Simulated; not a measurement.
# YCo2Si2, PBE: a self-consistent calculation at fixed positions

Program: an electronic-structure code (development build), plane waves with its own PAW datasets. The cell is a known structure type with other elements put in, at an estimated volume. It was generated, and needn't be a real material.

## Input

Lengths are in Å, energies in eV and positions fractional. Keys for the starting density, mixing and convergence are left out.

```yaml
crystal:
  lattice:
    - [0.0, 3.935439, 0.0]
    - [3.935439, 0.0, 0.0]
    - [1.96772, 1.96772, -4.92895]
  atoms:
    - { symbol: "Y", position: [0.0, 0.0, 0.0] }
    - { symbol: Co, position: [0.75, 0.25, 0.5] }
    - { symbol: Co, position: [0.25, 0.75, 0.5] }
    - { symbol: Si, position: [0.3745, 0.3745, 0.251] }
    - { symbol: Si, position: [0.6255, 0.6255, 0.749] }
kpoints:
  mp_grid: { grid: [5, 5, 4], shift: [0.0, 0.0, 0.0] }
magnetization:
  spin_polarized: false
scf:
  occupations: { method: fermi_dirac }
  lower_state_search: "off"
hamiltonian:
  pseudopotentials: { kind: paw }
  xc: pbe
basis:
  ecutwfc: 420
```

## Result

- Free energy: -15376.7182 eV per cell, -3075.3436 eV per atom (its zero depends on the PAW datasets)
- Energy extrapolated to zero smearing: -15376.6645 eV per cell
- Valence electrons: 53
- k-points at the start of the run: 33
- Spin: not polarised

Electrons near each atom are the smooth valence density's integral over a sphere (radii in Å: Y 1.40, Co 1.39, Si 1.40). The spheres may overlap, only waves up to 11 Å⁻¹ are summed, and the values aren't ionic charges.

| Atom | Electrons |
|---|---|
| Y 1 | 8.92 |
| Co 2 | 16.97 |
| Co 3 | 16.97 |
| Si 4 | 3.75 |
| Si 5 | 3.75 |

Long-wave Fourier components of the smooth valence density, as its integral over the cell times exp(-iG·r), in electrons:

| h k l | d, Å | Re | Im |
|---|---|---|---|
| 0 0 1 | 4.929 | -22.2 | 0.00 |
| 0 1 0 | 3.655 | 4.02 | 0.00 |
| 0 1 1 | 3.655 | 4.02 | 0.00 |
| 1 0 0 | 3.655 | 4.02 | 0.00 |
| 1 0 1 | 3.655 | 4.02 | 0.00 |
| 1 1 1 | 2.783 | -17.8 | 0.00 |
| 1 -1 0 | 2.783 | -17.8 | 0.00 |
| 0 1 2 | 2.522 | 5.00 | 0.00 |
| 0 1 -1 | 2.522 | 5.00 | 0.00 |
| 1 0 2 | 2.522 | 5.00 | 0.00 |
| 1 0 -1 | 2.522 | 5.00 | 0.00 |
| 0 0 2 | 2.465 | 25.3 | 0.00 |
| 1 1 0 | 2.423 | 26.1 | 0.00 |
| 1 1 2 | 2.423 | 26.1 | 0.00 |

This state isn't known to be the ground state.
